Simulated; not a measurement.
# LaPt3, a composed functional: a self-consistent calculation at fixed positions

Program: an electronic-structure code (development build), plane waves with its own PAW datasets. The cell is a known structure type with other elements put in, at an estimated volume. It was generated, and needn't be a real material.

## Input

Lengths are in Å, energies in eV and positions fractional. Keys for the starting density, mixing and convergence are left out.

```yaml
crystal:
  lattice:
    - [4.226589, 0.0, 0.0]
    - [0.0, 4.226589, 0.0]
    - [0.0, 0.0, 4.226589]
  atoms:
    - { symbol: La, position: [0.0, 0.0, 0.0] }
    - { symbol: Pt, position: [0.0, 0.5, 0.5] }
    - { symbol: Pt, position: [0.5, 0.0, 0.5] }
    - { symbol: Pt, position: [0.5, 0.5, 0.0] }
kpoints:
  mp_grid: { grid: [3, 3, 3], shift: [0, 0, 0] }
magnetization:
  spin_polarized: false
scf:
  occupations: { method: fermi_dirac }
hamiltonian:
  pseudopotentials: { kind: paw }
  xc: { exchange: pbe, correlation: pbe, exx: { coeff: 0.336 } }
basis:
  ecutwfc: 420
```

## Result

The hybrid ran on the mesh above. Its free energy and density were then corrected to a 4×4×4 mesh, by adding the change that a PBE run showed between the two meshes.

- Free energy: -43824.8967 eV per cell, -10956.2242 eV per atom (its zero depends on the PAW datasets)
- Valence electrons: 65
- k-points at the start of the run: 4
- Spin: not polarised

Electrons near each atom are the smooth valence density's integral over a sphere (radii in Å: La 1.40, Pt 1.40). The spheres may overlap, only waves up to 11 Å⁻¹ are summed, and the values aren't ionic charges.

| Atom | Electrons |
|---|---|
| La 1 | 8.34 |
| Pt 2 | 16.97 |
| Pt 3 | 16.97 |
| Pt 4 | 16.97 |

Long-wave Fourier components of the smooth valence density, as its integral over the cell times exp(-iG·r), in electrons:

| h k l | d, Å | Re | Im |
|---|---|---|---|
| 0 0 1 | 4.227 | -7.55 | 0.00 |
| 0 1 0 | 4.227 | -7.55 | 0.00 |
| 1 0 0 | 4.227 | -7.55 | 0.00 |
| 0 1 1 | 2.989 | -6.91 | 0.00 |
| 0 1 -1 | 2.989 | -6.91 | 0.00 |
| 1 0 1 | 2.989 | -6.91 | 0.00 |
| 1 0 -1 | 2.989 | -6.91 | 0.00 |
| 1 1 0 | 2.989 | -6.91 | 0.00 |
| 1 -1 0 | 2.989 | -6.91 | 0.00 |
| 1 1 1 | 2.440 | 28.5 | 0.00 |
| 1 1 -1 | 2.440 | 28.5 | 0.00 |
| 1 -1 1 | 2.440 | 28.5 | 0.00 |
| 1 -1 -1 | 2.440 | 28.5 | 0.00 |
| 0 0 2 | 2.113 | 22.7 | 0.00 |

This state isn't known to be the ground state.
